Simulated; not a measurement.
# CeAs, PBE: a self-consistent calculation at fixed positions

Program: an electronic-structure code (development build), plane waves with its own PAW datasets. The cell matches entry 9008610 of the Crystallography Open Database, at 0.965 times its volume per atom.

## Input

Lengths are in Å, energies in eV and positions fractional. Keys for the starting density, mixing and convergence are left out.

```yaml
crystal:
  lattice:
    - [0.0, 2.99446599, 2.99446599]
    - [2.99446599, 0.0, 2.99446599]
    - [2.99446599, 2.99446599, 0.0]
  atoms:
    - { symbol: Ce, position: [0.0, 0.0, 0.0] }
    - { symbol: As, position: [0.5, 0.5, 0.5] }
kpoints:
  mp_grid: { grid: [5, 5, 5], shift: [0.0, 0.0, 0.0] }
magnetization:
  spin_polarized: false
scf:
  occupations: { method: gaussian, width: 0.0108 }
  lower_state_search: "off"
hamiltonian:
  pseudopotentials: { kind: paw }
  xc: pbe
basis:
  ecutwfc: 420
```

## Result

- Free energy: -11434.5367 eV per cell, -5717.2683 eV per atom (its zero depends on the PAW datasets)
- Energy extrapolated to zero smearing: -11434.5359 eV per cell
- Valence electrons: 27
- k-points at the start of the run: 10
- Spin: not polarised

Electrons near each atom are the smooth valence density's integral over a sphere (radii in Å: Ce 1.40, As 1.40). The spheres may overlap, only waves up to 11 Å⁻¹ are summed, and the values aren't ionic charges.

| Atom | Electrons |
|---|---|
| Ce 1 | 9.28 |
| As 2 | 14.21 |

Long-wave Fourier components of the smooth valence density, as its integral over the cell times exp(-iG·r), in electrons:

| h k l | d, Å | Re | Im |
|---|---|---|---|
| 0 0 1 | 3.458 | -5.41 | 0.00 |
| 0 1 0 | 3.458 | -5.41 | 0.00 |
| 1 0 0 | 3.458 | -5.41 | 0.00 |
| 1 1 1 | 3.458 | -5.41 | 0.00 |
| 0 1 1 | 2.994 | 14.6 | 0.00 |
| 1 0 1 | 2.994 | 14.6 | 0.00 |
| 1 1 0 | 2.994 | 14.6 | 0.00 |
| 0 1 -1 | 2.117 | 9.46 | 0.00 |
| 1 0 -1 | 2.117 | 9.46 | 0.00 |
| 1 1 2 | 2.117 | 9.46 | 0.00 |
| 1 -1 0 | 2.117 | 9.46 | 0.00 |
| 1 2 1 | 2.117 | 9.46 | 0.00 |
| 2 1 1 | 2.117 | 9.46 | 0.00 |
| 0 1 2 | 1.806 | -5.48 | 0.00 |

This state isn't known to be the ground state.
